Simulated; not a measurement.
# Cu7NiCa4S8, a composed functional +U: a self-consistent calculation at fixed positions

Program: an electronic-structure code (development build), plane waves with its own PAW datasets. The cell is a crystal's, with a point defect. It was generated, and needn't be a real material.

## Input

Lengths are in Å, energies in eV and positions fractional. Keys for the starting density, mixing and convergence are left out.

```yaml
crystal:
  lattice:
    - [5.943307, 3.402181, -0.018857]
    - [-3.963127, 6.805959, -0.027029]
    - [1.976449, 3.374191, 6.46415]
  atoms:
    - { symbol: Cu, position: [0.500538, 0.933578, 0.399118], spin: 1.86 }
    - { symbol: Cu, position: [0.508555, 0.411062, 0.357131], spin: -1.86 }
    - { symbol: Cu, position: [0.987385, 0.166484, 0.352911], spin: 1.86 }
    - { symbol: Ni, position: [0.011441, 0.682364, 0.353064], spin: -2.85 }
    - { symbol: Cu, position: [0.051238, 0.35385, 0.577591], spin: 1.86 }
    - { symbol: Cu, position: [0.037044, 0.874647, 0.638535], spin: -1.86 }
    - { symbol: Cu, position: [0.565703, 0.622937, 0.560022], spin: 1.86 }
    - { symbol: Cu, position: [0.521233, 0.095486, 0.624366], spin: -1.86 }
    - { symbol: Ca, position: [0.964272, 0.000576, 0.012385] }
    - { symbol: Ca, position: [0.992273, 0.545531, 0.937822] }
    - { symbol: Ca, position: [0.479948, 0.771744, 0.975477] }
    - { symbol: Ca, position: [0.514337, 0.277612, 0.990812] }
    - { symbol: S, position: [0.264384, 0.345349, 0.753749] }
    - { symbol: S, position: [0.318373, 0.830005, 0.728649] }
    - { symbol: S, position: [0.770233, 0.086029, 0.771399] }
    - { symbol: S, position: [0.765256, 0.54038, 0.694461] }
    - { symbol: S, position: [0.188065, 0.435807, 0.246344] }
    - { symbol: S, position: [0.221811, 0.92868, 0.21633] }
    - { symbol: S, position: [0.671017, 0.174401, 0.268208] }
    - { symbol: S, position: [0.691668, 0.682584, 0.280508] }
kpoints:
  mp_grid: { grid: [3, 3, 3], shift: [0.5, 0.0, 0.0] }
magnetization:
  spin_polarized: true
scf:
  occupations: { method: fermi_dirac }
  lower_state_search: "off"
hamiltonian:
  pseudopotentials: { kind: paw }
  xc: { exchange: r2scan, correlation: pbe }
  hubbard:
    projectors: all-electron-ortho-atomic
    sites: [{ species: Cu, l: d, u_eff: 4.94 }]
basis:
  ecutwfc: 500
```

## Result

- Free energy: -66807.6736 eV per cell, -3340.3837 eV per atom (its zero depends on the PAW datasets)
- Valence electrons: 239
- Spin: collinear

Electrons near each atom are the smooth valence density's integral over a sphere (radii in Å: Cu 1.40, Ni 1.38, Ca 1.40, S 1.32). The spheres may overlap, only waves up to 11 Å⁻¹ are summed, and the values aren't ionic charges. The spin moments are the program's own, from other spheres that don't overlap.

| Atom | Electrons | Spin moment, μB |
|---|---|---|
| Cu 1 | 19.20 | 0.00 |
| Cu 2 | 18.64 | 0.00 |
| Cu 3 | 18.46 | 0.00 |
| Ni 4 | 17.70 | -0.87 |
| Cu 5 | 18.79 | 0.00 |
| Cu 6 | 18.37 | 0.00 |
| Cu 7 | 19.62 | -0.01 |
| Cu 8 | 18.69 | 0.00 |
| Ca 9 | 8.51 | 0.00 |
| Ca 10 | 8.47 | 0.00 |
| Ca 11 | 8.58 | 0.00 |
| Ca 12 | 8.58 | 0.00 |
| S 13 | 5.45 | 0.00 |
| S 14 | 5.72 | 0.00 |
| S 15 | 5.52 | 0.00 |
| S 16 | 5.71 | -0.01 |
| S 17 | 5.59 | -0.01 |
| S 18 | 5.58 | -0.01 |
| S 19 | 5.84 | 0.00 |
| S 20 | 6.15 | -0.02 |

Long-wave Fourier components of the smooth valence density, as its integral over the cell times exp(-iG·r), in electrons:

| h k l | d, Å | Re | Im |
|---|---|---|---|
| 0 1 0 | 7.550 | 6.10 | 0.12 |
| 0 0 1 | 6.480 | -71.5 | -6.86 |
| 1 0 0 | 6.069 | -3.77 | 2.78 |
| 1 0 1 | 6.041 | 8.37 | -2.29 |
| 0 1 1 | 5.800 | -2.49 | 7.01 |
| 1 -1 0 | 5.085 | -1.74 | -1.25 |
| 1 1 1 | 5.042 | 10.9 | 4.74 |
| 1 -1 1 | 4.448 | 0.99 | -10.6 |
| 1 1 0 | 4.440 | -1.26 | -0.78 |
| 0 1 -1 | 4.344 | 4.80 | -5.35 |
| 0 2 0 | 3.775 | 3.29 | 3.47 |
| 0 2 1 | 3.760 | -8.83 | 6.23 |
| 1 -1 -1 | 3.666 | -4.50 | 0.85 |
| 1 0 -1 | 3.663 | 3.94 | -2.41 |

This state isn't known to be the ground state.
